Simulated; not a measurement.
# TmTe, a composed functional: a self-consistent calculation at fixed positions

Program: an electronic-structure code (development build), plane waves with its own PAW datasets. The cell matches entry 1540816 of the Crystallography Open Database, at 1.002 times its volume per atom.

## Input

Lengths are in Å, energies in eV and positions fractional. Keys for the starting density, mixing and convergence are left out.

```yaml
crystal:
  lattice:
    - [0.0, 3.17943616, 3.17943616]
    - [3.17943616, 0.0, 3.17943616]
    - [3.17943616, 3.17943616, 0.0]
  atoms:
    - { symbol: Tm, position: [0.5, 0.5, 0.5] }
    - { symbol: Te, position: [0.0, 0.0, 0.0] }
kpoints:
  mp_grid: { grid: [5, 5, 5], shift: [0.0, 0.0, 0.0] }
magnetization:
  spin_polarized: false
scf:
  occupations: { method: fermi_dirac }
  lower_state_search: standard
hamiltonian:
  pseudopotentials: { kind: paw }
  xc: { exchange: r2scan, correlation: pbe }
basis:
  ecutwfc: 500
```

## Result

- Free energy: -19917.9501 eV per cell, -9958.9750 eV per atom (its zero depends on the PAW datasets)
- Energy extrapolated to zero smearing: -19917.8054 eV per cell
- Valence electrons: 39
- k-points at the start of the run: 63 (the crystal's symmetry wasn't imposed)
- Spin: not polarised

Electrons near each atom are the smooth valence density's integral over a sphere (radii in Å: Tm 1.40, Te 1.40). The spheres may overlap, only waves up to 11 Å⁻¹ are summed, and the values aren't ionic charges.

| Atom | Electrons |
|---|---|
| Tm 1 | 20.81 |
| Te 2 | 14.28 |

Long-wave Fourier components of the smooth valence density, as its integral over the cell times exp(-iG·r), in electrons:

| h k l | d, Å | Re | Im |
|---|---|---|---|
| 0 0 1 | 3.671 | -6.41 | 0.00 |
| 0 1 0 | 3.671 | -6.41 | 0.00 |
| 1 0 0 | 3.671 | -6.41 | 0.00 |
| 1 1 1 | 3.671 | -6.41 | 0.00 |
| 0 1 1 | 3.179 | 26.2 | 0.00 |
| 1 0 1 | 3.179 | 26.2 | 0.00 |
| 1 1 0 | 3.179 | 26.2 | 0.00 |
| 0 1 -1 | 2.248 | 19.9 | 0.00 |
| 1 0 -1 | 2.248 | 19.9 | 0.00 |
| 1 1 2 | 2.248 | 19.9 | 0.00 |
| 1 -1 0 | 2.248 | 19.9 | 0.00 |
| 1 2 1 | 2.248 | 19.9 | 0.00 |
| 2 1 1 | 2.248 | 19.9 | 0.00 |
| 0 1 2 | 1.917 | -5.74 | 0.00 |

This state isn't known to be the ground state.
